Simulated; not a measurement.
# Pr4Sb4, PBE: a self-consistent calculation at fixed positions

Program: an electronic-structure code (development build), plane waves with its own PAW datasets. The cell is strained, with displaced atoms. It was generated, and needn't be a real material.

## Input

Lengths are in Å, energies in eV and positions fractional. Keys for the starting density, mixing and convergence are left out.

```yaml
crystal:
  lattice:
    - [-3.296231, 0.013588, 3.140424]
    - [3.481717, -6.416539, 3.298733]
    - [3.427153, 6.389152, 3.298523]
  atoms:
    - { symbol: Pr, position: [0.017777, 0.001106, 0.012559] }
    - { symbol: Pr, position: [0.010457, 0.516838, 0.510595] }
    - { symbol: Pr, position: [0.507347, 0.002068, 0.499044] }
    - { symbol: Pr, position: [0.53866, 0.511527, 0.996703] }
    - { symbol: Sb, position: [0.977008, 0.243071, 0.738039] }
    - { symbol: Sb, position: [0.006022, 0.776525, 0.267875] }
    - { symbol: Sb, position: [0.503896, 0.237202, 0.233685] }
    - { symbol: Sb, position: [0.488267, 0.756978, 0.762799] }
kpoints:
  mp_grid: { grid: [4, 3, 3], shift: [0.0, 0.5, 0.5] }
magnetization:
  spin_polarized: false
scf:
  occupations: { method: fermi_dirac }
  lower_state_search: "off"
hamiltonian:
  pseudopotentials: { kind: paw }
  xc: pbe
basis:
  ecutwfc: 420
```

## Result

- Free energy: -53682.1793 eV per cell, -6710.2724 eV per atom (its zero depends on the PAW datasets)
- Energy extrapolated to zero smearing: -53681.1462 eV per cell
- Valence electrons: 112
- k-points at the start of the run: 19
- Spin: not polarised

Electrons near each atom are the smooth valence density's integral over a sphere (radii in Å: Pr 1.40, Sb 1.40). The spheres may overlap, only waves up to 11 Å⁻¹ are summed, and the values aren't ionic charges.

| Atom | Electrons |
|---|---|
| Pr 1 | 10.37 |
| Pr 2 | 10.32 |
| Pr 3 | 10.37 |
| Pr 4 | 10.32 |
| Sb 5 | 13.19 |
| Sb 6 | 13.25 |
| Sb 7 | 13.20 |
| Sb 8 | 13.24 |

Long-wave Fourier components of the smooth valence density, as its integral over the cell times exp(-iG·r), in electrons:

| h k l | d, Å | Re | Im |
|---|---|---|---|
| 0 1 0 | 7.672 | 4.71 | 1.60 |
| 0 0 1 | 7.631 | -0.07 | 0.10 |
| 0 1 -1 | 6.403 | 0.03 | 2.86 |
| 0 1 1 | 4.771 | -0.41 | -4.38 |
| 1 0 0 | 4.548 | 0.09 | 1.61 |
| 1 -1 0 | 3.985 | -2.28 | -2.16 |
| 1 0 -1 | 3.967 | -2.85 | 1.31 |
| 0 2 -1 | 3.905 | -1.84 | 0.86 |
| 0 1 -2 | 3.888 | 4.40 | 1.55 |
| 1 0 1 | 3.849 | -4.74 | 0.73 |
| 1 1 0 | 3.843 | 3.62 | -1.54 |
| 0 2 0 | 3.836 | -12.5 | -1.15 |
| 0 0 2 | 3.815 | -12.5 | -1.45 |
| 1 -1 1 | 3.718 | -13.1 | -5.18 |

This state isn't known to be the ground state.
